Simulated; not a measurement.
# Ga2Mn6C2, r2SCAN: a self-consistent calculation at fixed positions

Program: an electronic-structure code (development build), plane waves with its own PAW datasets. The cell is a slab in vacuum. It was generated, and needn't be a real material.

## Input

Lengths are in Å, energies in eV and positions fractional. Keys for the starting density, mixing and convergence are left out.

```yaml
crystal:
  lattice:
    - [4.066911, 0.0, 0.0]
    - [-0.244485, -3.672289, 0.0]
    - [0.0, 0.0, 23.04077932]
  atoms:
    - { symbol: Ga, position: [0.974269, 0.981096, 0.36904718] }
    - { symbol: Ga, position: [0.890059, 0.912908, 0.54362988] }
    - { symbol: Mn, position: [0.931036, 0.457787, 0.4581566] }
    - { symbol: Mn, position: [0.839236, 0.39908, 0.63062646] }
    - { symbol: Mn, position: [0.483215, 0.480335, 0.36891113] }
    - { symbol: Mn, position: [0.382827, 0.42631, 0.54323874] }
    - { symbol: Mn, position: [0.434106, 0.958605, 0.4563361] }
    - { symbol: Mn, position: [0.33925, 0.896895, 0.63108887] }
    - { symbol: C, position: [0.434151, 0.459771, 0.45658472] }
    - { symbol: C, position: [0.342381, 0.39652, 0.63044667] }
kpoints:
  mp_grid: { grid: [5, 5, 1], shift: [0.5, 0.0, 0.0] }
magnetization:
  spin_polarized: false
scf:
  occupations: { method: fermi_dirac }
  lower_state_search: "off"
hamiltonian:
  pseudopotentials: { kind: paw }
  xc: r2scan
efield:
  axis: 3
  dipole_correction: true
basis:
  ecutwfc: 500
```

## Result

- Free energy: -31498.5721 eV per cell, -3149.8572 eV per atom (its zero depends on the PAW datasets)
- Energy extrapolated to zero smearing: -31498.2521 eV per cell
- Valence electrons: 124
- k-points at the start of the run: 13
- Spin: not polarised

Electrons near each atom are the smooth valence density's integral over a sphere (radii in Å: Ga 1.40, Mn 1.40, C 1.06). The spheres may overlap, only waves up to 11 Å⁻¹ are summed, and the values aren't ionic charges.

| Atom | Electrons |
|---|---|
| Ga 1 | 11.94 |
| Ga 2 | 12.11 |
| Mn 3 | 14.81 |
| Mn 4 | 14.59 |
| Mn 5 | 14.34 |
| Mn 6 | 14.85 |
| Mn 7 | 15.30 |
| Mn 8 | 15.12 |
| C 9 | 4.24 |
| C 10 | 4.12 |

Long-wave Fourier components of the smooth valence density, as its integral over the cell times exp(-iG·r), in electrons:

| h k l | d, Å | Re | Im |
|---|---|---|---|
| 0 0 1 | 23.041 | -101 | 2.86 |
| 0 0 2 | 11.520 | 47.1 | -3.00 |
| 0 0 3 | 7.680 | 5.36 | -0.28 |
| 0 0 4 | 5.760 | -28.7 | 5.17 |
| 0 0 5 | 4.608 | 18.3 | -8.70 |
| 1 0 0 | 4.058 | -7.02 | -4.53 |
| 1 0 1 | 3.996 | 8.00 | 4.34 |
| 1 0 -1 | 3.996 | 3.56 | 3.10 |
| 0 0 6 | 3.840 | 7.88 | 8.92 |
| 1 0 2 | 3.827 | -5.73 | -3.04 |
| 1 0 -2 | 3.827 | 0.18 | -0.59 |
| 0 1 0 | 3.672 | -8.23 | -2.49 |
| 0 1 1 | 3.627 | 7.67 | 1.41 |
| 0 1 -1 | 3.627 | 6.14 | 2.41 |

This state isn't known to be the ground state.
